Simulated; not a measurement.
# Ag3Si2LaNMn3, r2SCAN +U: a self-consistent calculation at fixed positions

Program: an electronic-structure code (development build), plane waves with its own PAW datasets. The cell is a stack of two films. It was generated, and needn't be a real material.

## Input

Lengths are in Å, energies in eV and positions fractional. Keys for the starting density, mixing and convergence are left out.

```yaml
crystal:
  lattice:
    - [4.071352, 0.005235, -0.00139]
    - [0.005235, 4.084685, -0.001056]
    - [-0.003425, -0.002602, 10.025354]
  atoms:
    - { symbol: Ag, position: [0.40059, 0.419926, 0.052176] }
    - { symbol: Ag, position: [0.922686, 0.936085, 0.068151] }
    - { symbol: Si, position: [0.42189, 0.957959, 0.487098] }
    - { symbol: Si, position: [0.465615, 0.933099, 0.217407] }
    - { symbol: La, position: [0.970772, 0.467436, 0.345923] }
    - { symbol: Ag, position: [0.149008, 0.607833, 0.864159] }
    - { symbol: "N", position: [0.676758, 0.075424, 0.693659] }
    - { symbol: Mn, position: [0.704849, 0.557627, 0.68044] }
    - { symbol: Mn, position: [0.717171, 0.997497, 0.863201] }
    - { symbol: Mn, position: [0.185471, 0.047425, 0.703692] }
kpoints:
  mp_grid: { grid: [5, 5, 2], shift: [0.0, 0.5, 0.5] }
magnetization:
  spin_polarized: false
scf:
  occupations: { method: gaussian, width: 0.1844 }
  lower_state_search: "off"
hamiltonian:
  pseudopotentials: { kind: paw }
  xc: r2scan
  hubbard:
    projectors: all-electron-ortho-atomic
    sites: [{ species: Mn, l: d, u: 5.87, j: 0.43 }]
basis:
  ecutwfc: 500
```

## Result

- Free energy: -42431.8740 eV per cell, -4243.1874 eV per atom (its zero depends on the PAW datasets)
- Energy extrapolated to zero smearing: -42431.8434 eV per cell
- Valence electrons: 126
- k-points at the start of the run: 25
- Spin: not polarised

Electrons near each atom are the smooth valence density's integral over a sphere (radii in Å: Ag 1.40, Si 1.40, La 1.40, N 1.02, Mn 1.40). The spheres may overlap, only waves up to 11 Å⁻¹ are summed, and the values aren't ionic charges.

| Atom | Electrons |
|---|---|
| Ag 1 | 18.37 |
| Ag 2 | 18.49 |
| Si 3 | 3.21 |
| Si 4 | 3.46 |
| La 5 | 8.21 |
| Ag 6 | 18.61 |
| N 7 | 5.13 |
| Mn 8 | 14.58 |
| Mn 9 | 15.38 |
| Mn 10 | 14.87 |

Eigenvalues of the Hubbard occupation matrices (for one spin):

- Mn 8 3d: 0.05 0.13 0.80 0.95 0.95
- Mn 9 3d: 0.12 0.12 0.74 0.95 0.96
- Mn 10 3d: 0.06 0.17 0.82 0.93 0.95

Long-wave Fourier components of the smooth valence density, as its integral over the cell times exp(-iG·r), in electrons:

| h k l | d, Å | Re | Im |
|---|---|---|---|
| 0 0 1 | 10.025 | 34.9 | 30.7 |
| 0 0 2 | 5.013 | -5.56 | -6.89 |
| 0 1 0 | 4.085 | 2.82 | 7.32 |
| 1 0 0 | 4.071 | 9.31 | 1.78 |
| 0 1 -1 | 3.783 | 8.07 | -0.94 |
| 0 1 1 | 3.782 | -3.68 | 10.5 |
| 1 0 -1 | 3.773 | 6.04 | -5.13 |
| 1 0 1 | 3.771 | 0.84 | -4.34 |
| 0 0 3 | 3.342 | 15.4 | -23.0 |
| 0 1 -2 | 3.167 | 2.87 | 4.48 |
| 0 1 2 | 3.166 | -11.6 | -7.03 |
| 1 0 -2 | 3.161 | -7.25 | -12.1 |
| 1 0 2 | 3.159 | 0.29 | 4.97 |
| 1 1 0 | 2.887 | 6.92 | 23.1 |

A later search on this cell and these settings reached a state 8.7 meV per atom lower, so the state above isn't the ground state.
